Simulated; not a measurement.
# CaB2Si2, a composed functional: a self-consistent calculation at fixed positions

Program: an electronic-structure code (development build), plane waves with its own PAW datasets. The cell is a known structure type with other elements put in, at an estimated volume. It was generated, and needn't be a real material.

## Input

Lengths are in Å, energies in eV and positions fractional. Keys for the starting density, mixing and convergence are left out.

```yaml
crystal:
  lattice:
    - [0.0, 3.904556, 0.0]
    - [3.904556, 0.0, 0.0]
    - [1.952278, 1.952278, -4.5282]
  atoms:
    - { symbol: Ca, position: [0.0, 0.0, 0.0] }
    - { symbol: B, position: [0.75, 0.25, 0.5] }
    - { symbol: B, position: [0.25, 0.75, 0.5] }
    - { symbol: Si, position: [0.362, 0.362, 0.276] }
    - { symbol: Si, position: [0.638, 0.638, 0.724] }
kpoints:
  mp_grid: { grid: [3, 3, 3], shift: [0, 0, 0] }
magnetization:
  spin_polarized: false
scf:
  occupations: { method: fermi_dirac }
hamiltonian:
  pseudopotentials: { kind: paw }
  xc:
    exchange: pbe
    correlation: pbe
    exx: [{ coeff: 0.202, omega: 0.819 }, { coeff: 0.106 }]
basis:
  ecutwfc: 420
```

## Result

The hybrid ran on the mesh above. Its free energy and density were then corrected to a 5×5×4 mesh, by adding the change that a PBE run showed between the two meshes.

- Free energy: -3400.6508 eV per cell, -680.1302 eV per atom (its zero depends on the PAW datasets)
- Valence electrons: 24
- k-points at the start of the run: 6
- Spin: not polarised

Electrons near each atom are the smooth valence density's integral over a sphere (radii in Å: Ca 1.40, B 1.15, Si 1.40). The spheres may overlap, only waves up to 11 Å⁻¹ are summed, and the values aren't ionic charges.

| Atom | Electrons |
|---|---|
| Ca 1 | 8.55 |
| B 2 | 2.73 |
| B 3 | 2.73 |
| Si 4 | 3.66 |
| Si 5 | 3.66 |

Long-wave Fourier components of the smooth valence density, as its integral over the cell times exp(-iG·r), in electrons:

| h k l | d, Å | Re | Im |
|---|---|---|---|
| 0 0 1 | 4.528 | 2.33 | 0.00 |
| 0 1 0 | 3.586 | 4.32 | 0.00 |
| 0 1 1 | 3.586 | 4.32 | 0.00 |
| 1 0 0 | 3.586 | 4.32 | 0.00 |
| 1 0 1 | 3.586 | 4.32 | 0.00 |
| 1 1 1 | 2.761 | 4.33 | 0.00 |
| 1 -1 0 | 2.761 | 4.34 | 0.00 |
| 0 1 2 | 2.388 | 5.20 | 0.00 |
| 0 1 -1 | 2.388 | 5.20 | 0.00 |
| 1 0 2 | 2.388 | 5.20 | 0.00 |
| 1 0 -1 | 2.388 | 5.20 | 0.00 |
| 1 1 0 | 2.357 | 5.94 | 0.00 |
| 1 1 2 | 2.357 | 5.95 | 0.00 |
| 1 -1 1 | 2.357 | 5.94 | 0.00 |

This state isn't known to be the ground state.
